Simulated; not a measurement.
# O8W2Co2, a composed functional: a self-consistent calculation at fixed positions

Program: an electronic-structure code (development build), plane waves with its own PAW datasets. The cell is disordered. It was generated, and needn't be a real material.

## Input

Lengths are in Å, energies in eV and positions fractional. Keys for the starting density, mixing and convergence are left out.

```yaml
crystal:
  lattice:
    - [5.767974, -0.53741, 1.09547]
    - [-0.223997, 5.281421, 0.525826]
    - [0.297016, -0.297814, 4.579411]
  atoms:
    - { symbol: O, position: [0.058357, 0.884822, 0.465115] }
    - { symbol: O, position: [0.854656, 0.786127, 0.242407] }
    - { symbol: O, position: [0.400514, 0.165232, 0.990678] }
    - { symbol: O, position: [0.081273, 0.118823, 0.146953] }
    - { symbol: W, position: [0.678376, 0.251913, 0.431244] }
    - { symbol: W, position: [0.440986, 0.74745, 0.209267] }
    - { symbol: O, position: [0.719502, 0.869366, 0.713943] }
    - { symbol: O, position: [0.322505, 0.951472, 0.689658] }
    - { symbol: O, position: [0.172262, 0.448535, 0.013651] }
    - { symbol: O, position: [0.474474, 0.588367, 0.704096] }
    - { symbol: Co, position: [0.182812, 0.288848, 0.537205] }
    - { symbol: Co, position: [0.858559, 0.535124, 0.864264] }
kpoints:
  mp_grid: { grid: [3, 4, 4], shift: [0.5, 0.5, 0.0] }
magnetization:
  spin_polarized: false
scf:
  occupations: { method: fermi_dirac }
  lower_state_search: "off"
hamiltonian:
  pseudopotentials: { kind: paw }
  xc: { exchange: { pbe: 0.53, rpbe: 0.47 }, correlation: lda }
basis:
  ecutwfc: 420
```

## Result

- Free energy: -35846.0621 eV per cell, -2987.1718 eV per atom (its zero depends on the PAW datasets)
- Energy extrapolated to zero smearing: -35845.8247 eV per cell
- Valence electrons: 110
- k-points at the start of the run: 24
- Spin: not polarised

Electrons near each atom are the smooth valence density's integral over a sphere (radii in Å: O 0.95, W 1.40, Co 1.39). The spheres may overlap, only waves up to 11 Å⁻¹ are summed, and the values aren't ionic charges.

| Atom | Electrons |
|---|---|
| O 1 | 5.40 |
| O 2 | 5.42 |
| O 3 | 5.40 |
| O 4 | 5.39 |
| W 5 | 11.74 |
| W 6 | 11.70 |
| O 7 | 5.44 |
| O 8 | 5.43 |
| O 9 | 5.44 |
| O 10 | 5.43 |
| Co 11 | 16.23 |
| Co 12 | 16.24 |

Long-wave Fourier components of the smooth valence density, as its integral over the cell times exp(-iG·r), in electrons:

| h k l | d, Å | Re | Im |
|---|---|---|---|
| 1 0 0 | 5.657 | 3.09 | -4.69 |
| 0 1 0 | 5.268 | -7.70 | -4.17 |
| 0 0 1 | 4.439 | -6.98 | 4.88 |
| 1 -1 0 | 4.122 | 7.77 | -1.09 |
| 1 0 1 | 4.038 | -2.76 | 7.76 |
| 1 1 0 | 3.634 | -18.4 | -13.0 |
| 0 1 1 | 3.505 | -8.81 | 1.06 |
| 0 1 -1 | 3.294 | -10.7 | 22.0 |
| 1 -1 1 | 3.256 | -0.23 | -8.12 |
| 1 1 1 | 3.155 | -5.36 | -20.5 |
| 1 0 -1 | 3.121 | 3.71 | 4.26 |
| 1 -1 -1 | 2.829 | -14.8 | -4.87 |
| 2 0 0 | 2.828 | -9.08 | 3.37 |
| 2 0 1 | 2.728 | 1.64 | 12.0 |

This state isn't known to be the ground state.
